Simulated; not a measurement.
# Sn4Cu4La2, r2SCAN: a self-consistent calculation at fixed positions

Program: an electronic-structure code (development build), plane waves with its own PAW datasets. The cell is a slab in vacuum. It was generated, and needn't be a real material.

## Input

Lengths are in Å, energies in eV and positions fractional. Keys for the starting density, mixing and convergence are left out.

```yaml
crystal:
  lattice:
    - [10.127671, 0.0, 0.0]
    - [-0.113635, 4.492142, 0.0]
    - [0.0, 0.0, 13.502201]
  atoms:
    - { symbol: Sn, position: [0.893519, 0.999438, 0.081095] }
    - { symbol: Sn, position: [0.115277, 0.415771, 0.254938] }
    - { symbol: Cu, position: [0.628831, 0.973576, 0.089035] }
    - { symbol: Cu, position: [0.359826, 0.468898, 0.262286] }
    - { symbol: La, position: [0.236565, 0.96306, 0.090824] }
    - { symbol: La, position: [0.769351, 0.518093, 0.25648] }
    - { symbol: Sn, position: [0.488261, 0.934368, 0.231597] }
    - { symbol: Sn, position: [0.530465, 0.47801, 0.083199] }
    - { symbol: Cu, position: [0.994025, 0.966858, 0.255181] }
    - { symbol: Cu, position: [0.989666, 0.451364, 0.058835] }
kpoints:
  mp_grid: { grid: [2, 4, 1], shift: [0.0, 0.5, 0.0] }
magnetization:
  spin_polarized: false
scf:
  occupations: { method: fermi_dirac }
  lower_state_search: "off"
hamiltonian:
  pseudopotentials: { kind: paw }
  xc: r2scan
basis:
  ecutwfc: 500
```

## Result

- Free energy: -63206.2614 eV per cell, -6320.6261 eV per atom (its zero depends on the PAW datasets)
- Energy extrapolated to zero smearing: -63206.1616 eV per cell
- Valence electrons: 154
- k-points at the start of the run: 4
- Spin: not polarised

Electrons near each atom are the smooth valence density's integral over a sphere (radii in Å: Sn 1.40, Cu 1.40, La 1.40). The spheres may overlap, only waves up to 11 Å⁻¹ are summed, and the values aren't ionic charges.

| Atom | Electrons |
|---|---|
| Sn 1 | 12.47 |
| Sn 2 | 12.39 |
| Cu 3 | 18.76 |
| Cu 4 | 18.49 |
| La 5 | 8.10 |
| La 6 | 8.11 |
| Sn 7 | 12.44 |
| Sn 8 | 12.37 |
| Cu 9 | 18.64 |
| Cu 10 | 18.57 |

Long-wave Fourier components of the smooth valence density, as its integral over the cell times exp(-iG·r), in electrons:

| h k l | d, Å | Re | Im |
|---|---|---|---|
| 0 0 1 | 13.502 | 64.3 | -110 |
| 1 0 0 | 10.124 | 8.60 | 1.94 |
| 1 0 1 | 8.100 | -2.87 | 11.1 |
| 1 0 -1 | 8.100 | 9.52 | 18.3 |
| 0 0 2 | 6.751 | -31.4 | -54.9 |
| 1 0 2 | 5.617 | 17.1 | 24.9 |
| 1 0 -2 | 5.617 | -12.7 | 18.2 |
| 2 0 0 | 5.062 | 41.8 | 0.99 |
| 2 0 1 | 4.740 | 25.9 | -35.6 |
| 2 0 -1 | 4.740 | 16.9 | 19.2 |
| 0 0 3 | 4.501 | 8.51 | 0.78 |
| 0 1 0 | 4.492 | 1.16 | -2.38 |
| 0 1 1 | 4.262 | 6.06 | -2.33 |
| 0 1 -1 | 4.262 | 6.85 | -0.97 |

This state isn't known to be the ground state.
